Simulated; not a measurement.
# LuBi2O4Br, PBE: a self-consistent calculation at fixed positions

Program: an electronic-structure code (development build), plane waves with its own PAW datasets. The cell matches entry 1526531 of the Crystallography Open Database, at 1.001 times its volume per atom.

## Input

Lengths are in Å, energies in eV and positions fractional. Keys for the starting density, mixing and convergence are left out.

```yaml
crystal:
  lattice:
    - [3.842147, 0.0, 0.0]
    - [0.0, 3.842147, 0.0]
    - [0.0, 0.0, 9.123198]
  atoms:
    - { symbol: Lu, position: [0.0, 0.0, 0.0] }
    - { symbol: Bi, position: [0.5, 0.5, 0.7293] }
    - { symbol: Bi, position: [0.5, 0.5, 0.2707] }
    - { symbol: O, position: [0.5, 0.0, 0.854] }
    - { symbol: O, position: [0.0, 0.5, 0.854] }
    - { symbol: O, position: [0.5, 0.0, 0.146] }
    - { symbol: O, position: [0.0, 0.5, 0.146] }
    - { symbol: Br, position: [0.0, 0.0, 0.5] }
kpoints:
  mp_grid: { grid: [5, 5, 2], shift: [0.5, 0.5, 0.0] }
magnetization:
  spin_polarized: false
scf:
  occupations: { method: fermi_dirac }
  lower_state_search: "off"
hamiltonian:
  pseudopotentials: { kind: paw }
  xc: pbe
basis:
  ecutwfc: 420
```

## Result

- Free energy: -44584.0423 eV per cell, -5573.0053 eV per atom (its zero depends on the PAW datasets)
- Energy extrapolated to zero smearing: -44584.0423 eV per cell
- Valence electrons: 86
- k-points at the start of the run: 12
- Spin: not polarised

Electrons near each atom are the smooth valence density's integral over a sphere (radii in Å: Lu 1.40, Bi 1.40, O 0.95, Br 1.40). The spheres may overlap, only waves up to 11 Å⁻¹ are summed, and the values aren't ionic charges.

| Atom | Electrons |
|---|---|
| Lu 1 | 22.97 |
| Bi 2 | 12.75 |
| Bi 3 | 12.75 |
| O 4 | 5.71 |
| O 5 | 5.71 |
| O 6 | 5.71 |
| O 7 | 5.71 |
| Br 8 | 6.08 |

Long-wave Fourier components of the smooth valence density, as its integral over the cell times exp(-iG·r), in electrons:

| h k l | d, Å | Re | Im |
|---|---|---|---|
| 0 0 1 | 9.123 | 28.0 | 0.00 |
| 0 0 2 | 4.562 | -1.07 | 0.00 |
| 0 1 0 | 3.842 | 4.19 | 0.00 |
| 1 0 0 | 3.842 | 4.19 | 0.00 |
| 0 1 1 | 3.541 | 17.5 | 0.00 |
| 0 1 -1 | 3.541 | 17.5 | 0.00 |
| 1 0 1 | 3.541 | 17.5 | 0.00 |
| 1 0 -1 | 3.541 | 17.5 | 0.00 |
| 0 0 3 | 3.041 | 3.60 | 0.00 |
| 0 1 2 | 2.939 | 34.6 | 0.00 |
| 0 1 -2 | 2.939 | 34.6 | 0.00 |
| 1 0 2 | 2.939 | 34.6 | 0.00 |
| 1 0 -2 | 2.939 | 34.6 | 0.00 |
| 1 1 0 | 2.717 | 15.6 | 0.00 |

This state isn't known to be the ground state.
